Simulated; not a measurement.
# I4Cu2Hg, r2SCAN: a self-consistent calculation at fixed positions

Program: an electronic-structure code (development build), plane waves with its own PAW datasets. The cell is a slab in vacuum. It was generated, and needn't be a real material.

## Input

Lengths are in Å, energies in eV and positions fractional. Keys for the starting density, mixing and convergence are left out.

```yaml
crystal:
  lattice:
    - [7.286057, 0.0, 0.0]
    - [-2.357542, 5.59011, 0.0]
    - [0.0, 0.0, 21.51557748]
  atoms:
    - { symbol: I, position: [0.578323, 0.542041, 0.56404643] }
    - { symbol: I, position: [0.947216, 0.256793, 0.50481142] }
    - { symbol: I, position: [0.381673, 0.935805, 0.43770539] }
    - { symbol: I, position: [0.782064, 0.627572, 0.3950626] }
    - { symbol: Cu, position: [0.862058, 0.398075, 0.6049374] }
    - { symbol: Cu, position: [0.67936, 0.830922, 0.47446658] }
    - { symbol: Hg, position: [0.267946, 0.118415, 0.53631037] }
kpoints:
  mp_grid: { grid: [3, 3, 1], shift: [0.0, 0.0, 0.0] }
magnetization:
  spin_polarized: false
scf:
  occupations: { method: gaussian, width: 0.0164 }
  lower_state_search: "off"
hamiltonian:
  pseudopotentials: { kind: paw }
  xc: r2scan
efield:
  axis: 3
  dipole_correction: true
  amplitude: 0.173
basis:
  ecutwfc: 500
```

## Result

- Free energy: -57201.0773 eV per cell, -8171.5825 eV per atom (its zero depends on the PAW datasets)
- Energy extrapolated to zero smearing: -57201.0773 eV per cell
- Valence electrons: 126
- k-points at the start of the run: 5
- Spin: not polarised

Electrons near each atom are the smooth valence density's integral over a sphere (radii in Å: I 1.40, Cu 1.40, Hg 1.40). The spheres may overlap, only waves up to 11 Å⁻¹ are summed, and the values aren't ionic charges.

| Atom | Electrons |
|---|---|
| I 1 | 15.15 |
| I 2 | 15.10 |
| I 3 | 15.10 |
| I 4 | 15.14 |
| Cu 5 | 18.18 |
| Cu 6 | 18.64 |
| Hg 7 | 18.57 |

Long-wave Fourier components of the smooth valence density, as the integral over the cell of the density times exp(-iG·r), in electrons:

| h k l | d, Å | Re | Im |
|---|---|---|---|
| 0 0 1 | 21.516 | -114 | 3.21 |
| 0 0 2 | 10.758 | 82.4 | -5.84 |
| 0 0 3 | 7.172 | -43.4 | 7.12 |
| 1 0 0 | 6.713 | -5.35 | 28.6 |
| 1 0 1 | 6.409 | 6.81 | -17.6 |
| 1 0 -1 | 6.409 | 5.67 | -28.3 |
| 1 0 2 | 5.695 | -9.39 | 0.28 |
| 1 0 -2 | 5.695 | -6.64 | 17.6 |
| 0 1 0 | 5.590 | -4.19 | -1.26 |
| 1 -1 0 | 5.465 | 6.73 | -10.1 |
| 0 1 1 | 5.410 | 18.2 | -9.38 |
| 0 1 -1 | 5.410 | -19.2 | 13.1 |
| 0 0 4 | 5.379 | 10.2 | -6.34 |
| 1 -1 1 | 5.297 | -8.40 | 1.73 |

This state isn't known to be the ground state.
